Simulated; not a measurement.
# S8Cu4Sc4Se, r2SCAN: a self-consistent calculation at fixed positions

Program: an electronic-structure code (development build), plane waves with its own PAW datasets. The cell is a crystal's, with a point defect. It was generated, and needn't be a real material.

## Input

Lengths are in Å, energies in eV and positions fractional. Keys for the starting density, mixing and convergence are left out.

```yaml
crystal:
  lattice:
    - [5.702118, 3.346456, 0.081282]
    - [-3.634754, 6.404252, -0.021894]
    - [2.017694, 3.297132, 6.021113]
  atoms:
    - { symbol: S, position: [0.311994, 0.252538, 0.790864], spin: 0.0 }
    - { symbol: S, position: [0.278063, 0.821808, 0.75793], spin: 0.0 }
    - { symbol: S, position: [0.77081, 0.031888, 0.782025], spin: 0.0 }
    - { symbol: S, position: [0.78934, 0.540521, 0.793254], spin: 0.0 }
    - { symbol: S, position: [0.183433, 0.387711, 0.271471], spin: 0.0 }
    - { symbol: S, position: [0.235887, 0.920193, 0.256936], spin: 0.0 }
    - { symbol: S, position: [0.666269, 0.186646, 0.240418], spin: 0.0 }
    - { symbol: S, position: [0.678824, 0.688182, 0.268147], spin: 0.0 }
    - { symbol: Cu, position: [0.470855, 0.909489, 0.386963], spin: 1.0 }
    - { symbol: Cu, position: [0.499745, 0.429986, 0.416546], spin: 1.0 }
    - { symbol: Cu, position: [0.993628, 0.117607, 0.38842], spin: 1.0 }
    - { symbol: Cu, position: [0.940974, 0.64533, 0.398512], spin: 1.0 }
    - { symbol: Sc, position: [0.94535, 0.977621, 0.048781], spin: 0.0 }
    - { symbol: Sc, position: [0.984681, 0.489907, 0.996734], spin: 0.0 }
    - { symbol: Sc, position: [0.5063, 0.774933, 0.953365], spin: 0.0 }
    - { symbol: Sc, position: [0.499841, 0.256408, 0.009475], spin: 0.0 }
    - { symbol: Se, position: [0.040026, 0.317069, 0.598894], spin: 0.0 }
kpoints:
  mp_grid: { grid: [3, 3, 3], shift: [0.5, 0.0, 0.0] }
magnetization:
  spin_polarized: true
scf:
  occupations: { method: methfessel_paxton, width: 0.2003 }
hamiltonian:
  pseudopotentials: { kind: paw }
  xc: r2scan
total_charge: 1
basis:
  ecutwfc: 500
```

## Result

- Free energy: -47836.5746 eV per cell, -2813.9162 eV per atom (its zero depends on the PAW datasets)
- Energy extrapolated to zero smearing: -47836.5780 eV per cell
- Valence electrons: 183
- k-points at the start of the run: 14
- Spin: collinear
- Total spin moment of the cell: about 0.7 μB

Electrons near each atom are the smooth valence density's integral over a sphere (radii in Å: S 1.32, Cu 1.40, Sc 1.40, Se 1.40). The spheres may overlap, only waves up to 11 Å⁻¹ are summed, and the values aren't ionic charges. The spin moments are the program's own, from other spheres that don't overlap.

| Atom | Electrons | Spin moment, μB |
|---|---|---|
| S 1 | 5.46 | 0.02 |
| S 2 | 5.44 | 0.00 |
| S 3 | 5.63 | 0.07 |
| S 4 | 5.62 | 0.03 |
| S 5 | 6.01 | 0.02 |
| S 6 | 5.65 | 0.01 |
| S 7 | 5.67 | 0.01 |
| S 8 | 5.86 | 0.00 |
| Cu 9 | 19.23 | 0.01 |
| Cu 10 | 18.90 | 0.01 |
| Cu 11 | 18.96 | 0.06 |
| Cu 12 | 18.51 | 0.02 |
| Sc 13 | 9.57 | 0.00 |
| Sc 14 | 9.50 | 0.00 |
| Sc 15 | 9.71 | 0.07 |
| Sc 16 | 9.86 | 0.02 |
| Se 17 | 15.63 | 0.10 |

Long-wave Fourier components of the smooth valence density, as its integral over the cell times exp(-iG·r), in electrons:

| h k l | d, Å | Re | Im |
|---|---|---|---|
| 0 1 0 | 7.050 | -0.80 | -9.68 |
| 0 0 1 | 5.984 | -29.1 | -34.3 |
| 1 0 1 | 5.848 | -5.98 | 8.95 |
| 1 0 0 | 5.725 | 9.03 | 4.07 |
| 0 1 1 | 5.394 | 13.8 | -1.55 |
| 1 1 1 | 4.866 | 5.49 | 9.54 |
| 1 -1 0 | 4.763 | 2.91 | 6.23 |
| 1 -1 1 | 4.208 | -14.6 | -11.7 |
| 1 1 0 | 4.182 | -11.4 | -15.6 |
| 0 1 -1 | 4.025 | -0.45 | 13.1 |
| 0 2 0 | 3.525 | 4.08 | 11.3 |
| 0 2 1 | 3.513 | -12.1 | -12.7 |
| 1 1 2 | 3.468 | 5.17 | 2.84 |
| 1 0 2 | 3.454 | -3.08 | -12.8 |

This state isn't known to be the ground state.
